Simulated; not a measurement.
# F6NaBiCs2, PBE with spin-orbit coupling: a self-consistent calculation at fixed positions

Program: an electronic-structure code (development build), plane waves with its own PAW datasets. The cell is strained, with displaced atoms. It was generated, and needn't be a real material.

## Input

Lengths are in Å, energies in eV and positions fractional. Keys for the starting density, mixing and convergence are left out.

```yaml
crystal:
  lattice:
    - [0.016754, 4.53868, 4.538712]
    - [4.525161, 0.024275, 4.531191]
    - [4.537805, 4.543803, 0.011631]
  atoms:
    - { symbol: F, position: [0.790924, 0.235803, 0.232085] }
    - { symbol: F, position: [0.283445, 0.731361, 0.260803] }
    - { symbol: F, position: [0.212617, 0.782725, 0.766949] }
    - { symbol: F, position: [0.730419, 0.279461, 0.747267] }
    - { symbol: F, position: [0.239307, 0.230131, 0.781766] }
    - { symbol: F, position: [0.770104, 0.781399, 0.204571] }
    - { symbol: Na, position: [0.489788, 0.523312, 0.449764] }
    - { symbol: Bi, position: [0.993071, 0.979735, 0.051742] }
    - { symbol: Cs, position: [0.243455, 0.292152, 0.204583] }
    - { symbol: Cs, position: [0.75056, 0.762447, 0.769409] }
kpoints:
  mp_grid: { grid: [4, 4, 4], shift: [0.0, 0.5, 0.0] }
magnetization:
  noncollinear: true
  spin_orbit: true
scf:
  occupations: { method: fermi_dirac }
hamiltonian:
  pseudopotentials: { kind: paw_fr }
  xc: pbe
basis:
  ecutwfc: 420
```

## Result

- Free energy: -30131.9409 eV per cell, -3013.1941 eV per atom (its zero depends on the PAW datasets)
- Energy extrapolated to zero smearing: -30131.9409 eV per cell
- Valence electrons: 84
- k-points at the start of the run: 32
- Spin: spinor wavefunctions, with every site's spin moment under 0.01 μB

Electrons near each atom are the smooth valence density's integral over a sphere (radii in Å: F 0.96, Na 1.40, Bi 1.40, Cs 1.40). The spheres may overlap, only waves up to 11 Å⁻¹ are summed, and the values aren't ionic charges.

| Atom | Electrons |
|---|---|
| F 1 | 6.77 |
| F 2 | 6.75 |
| F 3 | 6.70 |
| F 4 | 6.65 |
| F 5 | 6.69 |
| F 6 | 6.79 |
| Na 7 | 8.86 |
| Bi 8 | 13.08 |
| Cs 9 | 6.71 |
| Cs 10 | 6.71 |

Long-wave Fourier components of the smooth valence density, as its integral over the cell times exp(-iG·r), in electrons:

| h k l | d, Å | Re | Im |
|---|---|---|---|
| 1 1 1 | 5.248 | 1.74 | -3.35 |
| 0 0 1 | 5.230 | 9.90 | -5.52 |
| 1 0 0 | 5.222 | 6.22 | -0.09 |
| 0 1 0 | 5.210 | 4.58 | 2.59 |
| 1 1 0 | 4.529 | 20.8 | 1.71 |
| 1 0 1 | 4.529 | 19.8 | -0.30 |
| 0 1 1 | 4.523 | 20.6 | 0.16 |
| 1 1 2 | 3.211 | 8.21 | 2.16 |
| 2 1 1 | 3.209 | 10.3 | 2.07 |
| 1 2 1 | 3.202 | 10.6 | -0.76 |
| 1 0 -1 | 3.199 | 11.0 | 1.58 |
| 0 1 -1 | 3.196 | 9.58 | -0.78 |
| 1 -1 0 | 3.190 | 11.6 | 1.64 |
| 2 1 2 | 2.739 | 3.01 | -7.06 |

This state isn't known to be the ground state.
